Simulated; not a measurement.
# Sr3As3Na3, a composed functional: a self-consistent calculation at fixed positions

Program: an electronic-structure code (development build), plane waves with its own PAW datasets. The cell is strained, with displaced atoms. It was generated, and needn't be a real material.

## Input

Lengths are in Å, energies in eV and positions fractional. Keys for the starting density, mixing and convergence are left out.

```yaml
crystal:
  lattice:
    - [3.958063, 6.55057, -0.0737]
    - [-3.93644, 6.538086, 0.069568]
    - [-0.083904, -0.001397, 4.437221]
  atoms:
    - { symbol: Sr, position: [0.589757, 0.409199, 0.49565] }
    - { symbol: Sr, position: [0.411086, 0.0019, 0.499623] }
    - { symbol: Sr, position: [0.995393, 0.581723, 0.495596] }
    - { symbol: As, position: [0.000609, 0.993209, 0.497712] }
    - { symbol: As, position: [0.33412, 0.337864, 0.001634] }
    - { symbol: As, position: [0.665867, 0.663704, 0.007667] }
    - { symbol: Na, position: [0.244121, 0.755978, 0.996634] }
    - { symbol: Na, position: [0.760144, 0.001391, 0.005652] }
    - { symbol: Na, position: [0.992801, 0.233471, 0.000281] }
kpoints:
  mp_grid: { grid: [3, 3, 4], shift: [0.5, 0.0, 0.0] }
magnetization:
  spin_polarized: false
scf:
  occupations: { method: fermi_dirac, width: 0.1165 }
  lower_state_search: "off"
hamiltonian:
  pseudopotentials: { kind: paw }
  xc: { exchange: slater, correlation: lyp }
basis:
  ecutwfc: 420
```

## Result

- Free energy: -28787.9576 eV per cell, -3198.6620 eV per atom (its zero depends on the PAW datasets)
- Energy extrapolated to zero smearing: -28787.9566 eV per cell
- Valence electrons: 102
- k-points at the start of the run: 19
- Spin: not polarised

Electrons near each atom are the smooth valence density's integral over a sphere (radii in Å: Sr 1.40, As 1.40, Na 1.40). The spheres may overlap, only waves up to 11 Å⁻¹ are summed, and the values aren't ionic charges.

| Atom | Electrons |
|---|---|
| Sr 1 | 8.07 |
| Sr 2 | 8.04 |
| Sr 3 | 8.05 |
| As 4 | 14.07 |
| As 5 | 14.06 |
| As 6 | 14.07 |
| Na 7 | 8.42 |
| Na 8 | 8.43 |
| Na 9 | 8.43 |

Long-wave Fourier components of the smooth valence density, as the integral over the cell of the density times exp(-iG·r), in electrons:

| h k l | d, Å | Re | Im |
|---|---|---|---|
| 1 0 0 | 6.767 | 3.27 | 0.58 |
| 0 1 0 | 6.748 | 2.99 | 0.13 |
| 1 1 0 | 6.544 | 4.71 | 0.29 |
| 0 0 1 | 4.435 | 15.5 | -1.42 |
| 1 -1 0 | 3.945 | 21.5 | 1.76 |
| 2 1 0 | 3.823 | 21.9 | -2.10 |
| 1 2 0 | 3.813 | 22.0 | 2.22 |
| 1 0 -1 | 3.765 | -12.2 | 0.02 |
| 0 1 1 | 3.761 | -11.0 | 0.08 |
| 1 1 -1 | 3.672 | -9.27 | -0.34 |
| 1 1 1 | 3.670 | -9.40 | 0.23 |
| 1 0 1 | 3.656 | -10.2 | 0.29 |
| 0 1 -1 | 3.654 | -11.2 | -0.31 |
| 2 0 0 | 3.384 | 3.10 | 1.18 |

This state isn't known to be the ground state.
